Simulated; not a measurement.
# Se4Nb2In2, a composed functional: a self-consistent calculation at fixed positions

Program: an electronic-structure code (development build), plane waves with its own PAW datasets. The cell is a known structure type with other elements put in, at an estimated volume. It was generated, and needn't be a real material.

## Input

Lengths are in Å, energies in eV and positions fractional. Keys for the starting density, mixing and convergence are left out.

```yaml
crystal:
  lattice:
    - [3.436571, 0.0, 0.0]
    - [-1.718286, 2.97616, 0.0]
    - [0.0, 0.0, 17.958256]
  atoms:
    - { symbol: Se, position: [0.0, 0.0, 0.16] }
    - { symbol: Se, position: [0.0, 0.0, 0.66] }
    - { symbol: Se, position: [0.0, 0.0, 0.34] }
    - { symbol: Se, position: [0.0, 0.0, 0.84] }
    - { symbol: Nb, position: [0.3333, 0.6667, 0.25] }
    - { symbol: Nb, position: [0.6666, 0.3333, 0.75] }
    - { symbol: In, position: [0.0, 0.0, 0.0] }
    - { symbol: In, position: [0.0, 0.0, 0.5] }
kpoints:
  mp_grid: { grid: [4, 4, 1], shift: [0, 0, 0] }
magnetization:
  spin_polarized: false
scf:
  occupations: { method: fermi_dirac }
hamiltonian:
  pseudopotentials: { kind: paw }
  xc: { exchange: pbesol, correlation: pbesol, exx: { coeff: 0.308 } }
basis:
  ecutwfc: 420
```

## Result

The hybrid ran on the mesh above. Its free energy and density were then corrected to a 6×6×1 mesh, by adding the change that a PBEsol run showed between the two meshes.

- Free energy: -41916.8236 eV per cell, -5239.6029 eV per atom (its zero depends on the PAW datasets)
- Valence electrons: 116
- k-points at the start of the run: 7
- Spin: not polarised

Electrons near each atom are the smooth valence density's integral over a sphere (radii in Å: Se 1.40, Nb 1.40, In 1.40). The spheres may overlap, only waves up to 11 Å⁻¹ are summed, and the values aren't ionic charges.

| Atom | Electrons |
|---|---|
| Se 1 | 15.24 |
| Se 2 | 15.24 |
| Se 3 | 15.24 |
| Se 4 | 15.24 |
| Nb 5 | 11.51 |
| Nb 6 | 11.51 |
| In 7 | 11.26 |
| In 8 | 11.26 |

Long-wave Fourier components of the smooth valence density, as its integral over the cell times exp(-iG·r), in electrons:

| h k l | d, Å | Re | Im |
|---|---|---|---|
| 0 0 2 | 8.979 | -25.8 | 0.00 |
| 0 0 4 | 4.490 | 4.66 | 0.00 |
| 0 0 6 | 2.993 | 43.9 | 0.00 |
| 0 1 0 | 2.976 | 51.5 | 0.00 |
| 1 0 0 | 2.976 | 51.5 | 0.00 |
| 1 -1 0 | 2.976 | 51.5 | 0.00 |
| 0 1 1 | 2.936 | 11.4 | 0.00 |
| 0 1 -1 | 2.936 | -11.4 | 0.00 |
| 1 0 1 | 2.936 | -11.4 | 0.00 |
| 1 0 -1 | 2.936 | 11.4 | 0.00 |
| 1 -1 1 | 2.936 | 11.4 | 0.00 |
| 1 -1 -1 | 2.936 | -11.4 | 0.00 |
| 0 1 2 | 2.825 | 2.72 | 0.00 |
| 0 1 -2 | 2.825 | 2.72 | 0.00 |

This state isn't known to be the ground state.
